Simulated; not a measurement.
# Co2Ge2Se2, r2SCAN with spin-orbit coupling: a self-consistent calculation at fixed positions

Program: an electronic-structure code (development build), plane waves with its own PAW datasets. The cell is a known structure type with other elements put in, at an estimated volume. It was generated, and needn't be a real material.

## Input

Lengths are in Å, energies in eV and positions fractional. Keys for the starting density, mixing and convergence are left out.

```yaml
crystal:
  lattice:
    - [4.663443, 0.0, 0.0]
    - [0.0, 5.604936, 0.0]
    - [-0.011916, 0.0, 3.412768]
  atoms:
    - { symbol: Co, position: [0.24824, 0.0, 0.2448] }
    - { symbol: Co, position: [0.75176, 0.5, 0.7552] }
    - { symbol: Ge, position: [0.04766, 0.37149, 0.25547] }
    - { symbol: Ge, position: [0.95234, 0.87149, 0.74453] }
    - { symbol: Se, position: [0.44104, 0.62236, 0.24239] }
    - { symbol: Se, position: [0.55896, 0.12236, 0.75761] }
kpoints:
  mp_grid: { grid: [4, 3, 5], shift: [0.5, 0.0, 0.5] }
magnetization:
  noncollinear: true
  spin_orbit: true
scf:
  occupations: { method: fermi_dirac }
hamiltonian:
  pseudopotentials: { kind: paw_fr }
  xc: r2scan
basis:
  ecutwfc: 500
```

## Result

- Free energy: -29810.7087 eV per cell, -4968.4514 eV per atom (its zero depends on the PAW datasets)
- Energy extrapolated to zero smearing: -29810.6532 eV per cell
- Valence electrons: 94
- k-points at the start of the run: 20
- Spin: spinor wavefunctions, with every site's spin moment under 0.01 μB

Electrons near each atom are the smooth valence density's integral over a sphere (radii in Å: Co 1.39, Ge 1.40, Se 1.40). The spheres may overlap, only waves up to 11 Å⁻¹ are summed, and the values aren't ionic charges.

| Atom | Electrons |
|---|---|
| Co 1 | 17.35 |
| Co 2 | 17.35 |
| Ge 3 | 13.32 |
| Ge 4 | 13.32 |
| Se 5 | 15.39 |
| Se 6 | 15.39 |

Long-wave Fourier components of the smooth valence density, as its integral over the cell times exp(-iG·r), in electrons:

| h k l | d, Å | Re | Im |
|---|---|---|---|
| 1 0 0 | 4.663 | -2.10 | 0.00 |
| 1 1 0 | 3.585 | 1.50 | -16.9 |
| 1 -1 0 | 3.585 | -1.50 | -16.9 |
| 0 0 1 | 3.413 | 1.29 | 0.00 |
| 0 1 1 | 2.915 | 1.05 | 3.45 |
| 0 1 -1 | 2.915 | -1.05 | -3.45 |
| 0 2 0 | 2.803 | 24.3 | -2.23 |
| 1 0 -1 | 2.759 | 35.6 | 0.00 |
| 1 0 1 | 2.749 | -38.5 | 0.00 |
| 1 1 -1 | 2.475 | 24.4 | 1.05 |
| 1 -1 -1 | 2.475 | -24.4 | 1.05 |
| 1 1 1 | 2.469 | -23.7 | -2.30 |
| 1 -1 1 | 2.469 | 23.7 | -2.30 |
| 1 2 0 | 2.402 | -1.00 | 33.1 |

This state isn't known to be the ground state.
